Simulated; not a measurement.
# Sm2Br8Cr2, a composed functional: a self-consistent calculation at fixed positions

Program: an electronic-structure code (development build), plane waves with its own PAW datasets. The cell is a known structure type with other elements put in, at an estimated volume. It was generated, and needn't be a real material.

## Input

Lengths are in Å, energies in eV and positions fractional. Keys for the starting density, mixing and convergence are left out.

```yaml
crystal:
  lattice:
    - [-4.754474, 4.754474, 4.173559]
    - [4.754474, -4.754474, 4.173559]
    - [4.754474, 4.754474, -4.173559]
  atoms:
    - { symbol: Sm, position: [0.875, 0.125, 0.75] }
    - { symbol: Sm, position: [0.125, 0.875, 0.25] }
    - { symbol: Br, position: [0.633, 0.197, 0.436] }
    - { symbol: Br, position: [0.197, 0.261, 0.564] }
    - { symbol: Br, position: [0.261, 0.197, 0.064] }
    - { symbol: Br, position: [0.197, 0.633, 0.936] }
    - { symbol: Br, position: [0.367, 0.803, 0.564] }
    - { symbol: Br, position: [0.803, 0.367, 0.064] }
    - { symbol: Br, position: [0.739, 0.803, 0.936] }
    - { symbol: Br, position: [0.803, 0.739, 0.436] }
    - { symbol: Cr, position: [0.625, 0.375, 0.25] }
    - { symbol: Cr, position: [0.375, 0.625, 0.75] }
kpoints:
  mp_grid: { grid: [3, 3, 3], shift: [0.0, 0.0, 0.0] }
magnetization:
  spin_polarized: false
scf:
  occupations: { method: fermi_dirac }
  lower_state_search: standard
hamiltonian:
  pseudopotentials: { kind: paw }
  xc: { exchange: r2scan, correlation: pbe }
basis:
  ecutwfc: 500
```

## Result

- Free energy: -45621.6353 eV per cell, -3801.8029 eV per atom (its zero depends on the PAW datasets)
- Energy extrapolated to zero smearing: -45621.5298 eV per cell
- Valence electrons: 116
- k-points at the start of the run: 14 (the crystal's symmetry wasn't imposed)
- Spin: not polarised

Electrons near each atom are the smooth valence density's integral over a sphere (radii in Å: Sm 1.40, Br 1.40, Cr 1.40). The spheres may overlap, only waves up to 11 Å⁻¹ are summed, and the values aren't ionic charges.

| Atom | Electrons |
|---|---|
| Sm 1 | 13.65 |
| Sm 2 | 13.65 |
| Br 3 | 6.26 |
| Br 4 | 6.26 |
| Br 5 | 6.26 |
| Br 6 | 6.26 |
| Br 7 | 6.26 |
| Br 8 | 6.26 |
| Br 9 | 6.26 |
| Br 10 | 6.26 |
| Cr 11 | 13.61 |
| Cr 12 | 13.61 |

Long-wave Fourier components of the smooth valence density, as its integral over the cell times exp(-iG·r), in electrons:

| h k l | d, Å | Re | Im |
|---|---|---|---|
| 0 1 0 | 6.273 | 0.16 | 0.00 |
| 0 1 -1 | 6.273 | -0.16 | 0.00 |
| 1 0 0 | 6.273 | 0.16 | 0.00 |
| 1 0 -1 | 6.273 | 0.16 | 0.00 |
| 1 -1 1 | 4.755 | -53.0 | 0.01 |
| 1 -1 -1 | 4.755 | 53.0 | 0.01 |
| 0 1 1 | 3.789 | -9.89 | 0.00 |
| 0 1 -2 | 3.789 | 9.89 | 0.00 |
| 1 0 1 | 3.789 | 9.89 | 0.00 |
| 1 0 -2 | 3.789 | 9.89 | 0.00 |
| 1 -2 0 | 3.789 | 9.89 | -0.01 |
| 1 -2 1 | 3.789 | 9.89 | 0.01 |
| 2 -1 0 | 3.789 | 9.89 | 0.01 |
| 2 -1 -1 | 3.789 | -9.89 | 0.01 |

This state isn't known to be the ground state.
